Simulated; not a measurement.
# Ti6P4, PBE: a self-consistent calculation at fixed positions

Program: an electronic-structure code (development build), plane waves with its own PAW datasets. The cell is a known structure type with other elements put in, then strained and with its atoms displaced. It was generated, and needn't be a real material.

## Input

Lengths are in Å, energies in eV and positions fractional. Keys for the starting density, mixing and convergence are left out.

```yaml
crystal:
  lattice:
    - [5.93375, 0.033403, 0.011848]
    - [0.033403, 5.84354, 0.131242]
    - [0.011848, 0.131242, 6.153544]
  atoms:
    - { symbol: Ti, position: [0.964652, 0.499837, 0.495483] }
    - { symbol: Ti, position: [0.976995, 0.459431, 0.040621] }
    - { symbol: Ti, position: [0.455367, 0.004266, 0.52121] }
    - { symbol: Ti, position: [0.006674, 0.007149, 0.482156] }
    - { symbol: Ti, position: [0.403707, 0.091837, 0.011271] }
    - { symbol: Ti, position: [0.544975, 0.495949, 0.989968] }
    - { symbol: P, position: [0.314094, 0.3054, 0.290794] }
    - { symbol: P, position: [0.214772, 0.718123, 0.776028] }
    - { symbol: P, position: [0.777486, 0.743797, 0.303878] }
    - { symbol: P, position: [0.807901, 0.252212, 0.71196] }
kpoints:
  mp_grid: { grid: [3, 3, 3], shift: [0.0, 0.5, 0.0] }
magnetization:
  spin_polarized: false
scf:
  occupations: { method: fermi_dirac }
  lower_state_search: "off"
hamiltonian:
  pseudopotentials: { kind: paw }
  xc: pbe
basis:
  ecutwfc: 420
```

## Result

- Free energy: -18022.3680 eV per cell, -1802.2368 eV per atom (its zero depends on the PAW datasets)
- Energy extrapolated to zero smearing: -18022.1842 eV per cell
- Valence electrons: 92
- k-points at the start of the run: 14
- Spin: not polarised

Electrons near each atom are the smooth valence density's integral over a sphere (radii in Å: Ti 1.40, P 1.39). The spheres may overlap, only waves up to 11 Å⁻¹ are summed, and the values aren't ionic charges.

| Atom | Electrons |
|---|---|
| Ti 1 | 11.42 |
| Ti 2 | 10.83 |
| Ti 3 | 10.79 |
| Ti 4 | 10.99 |
| Ti 5 | 10.86 |
| Ti 6 | 10.87 |
| P 7 | 4.87 |
| P 8 | 4.49 |
| P 9 | 4.84 |
| P 10 | 4.83 |

Long-wave Fourier components of the smooth valence density, as its integral over the cell times exp(-iG·r), in electrons:

| h k l | d, Å | Re | Im |
|---|---|---|---|
| 0 0 1 | 6.149 | -2.92 | -2.61 |
| 1 0 0 | 5.933 | 3.74 | -2.41 |
| 0 1 0 | 5.839 | -3.73 | -9.11 |
| 0 1 1 | 4.330 | -19.7 | -3.79 |
| 1 0 1 | 4.277 | -16.4 | -4.24 |
| 1 0 -1 | 4.262 | -17.3 | 0.38 |
| 1 1 0 | 4.185 | -16.7 | -8.40 |
| 0 1 -1 | 4.145 | -17.6 | -7.79 |
| 1 -1 0 | 4.139 | -11.9 | -14.7 |
| 1 1 1 | 3.516 | 2.57 | 8.89 |
| 1 -1 -1 | 3.480 | 4.48 | 2.97 |
| 1 1 -1 | 3.407 | 0.04 | -9.90 |
| 1 -1 1 | 3.389 | 1.85 | -12.3 |
| 0 0 2 | 3.075 | 36.4 | -1.78 |

This state isn't known to be the ground state.
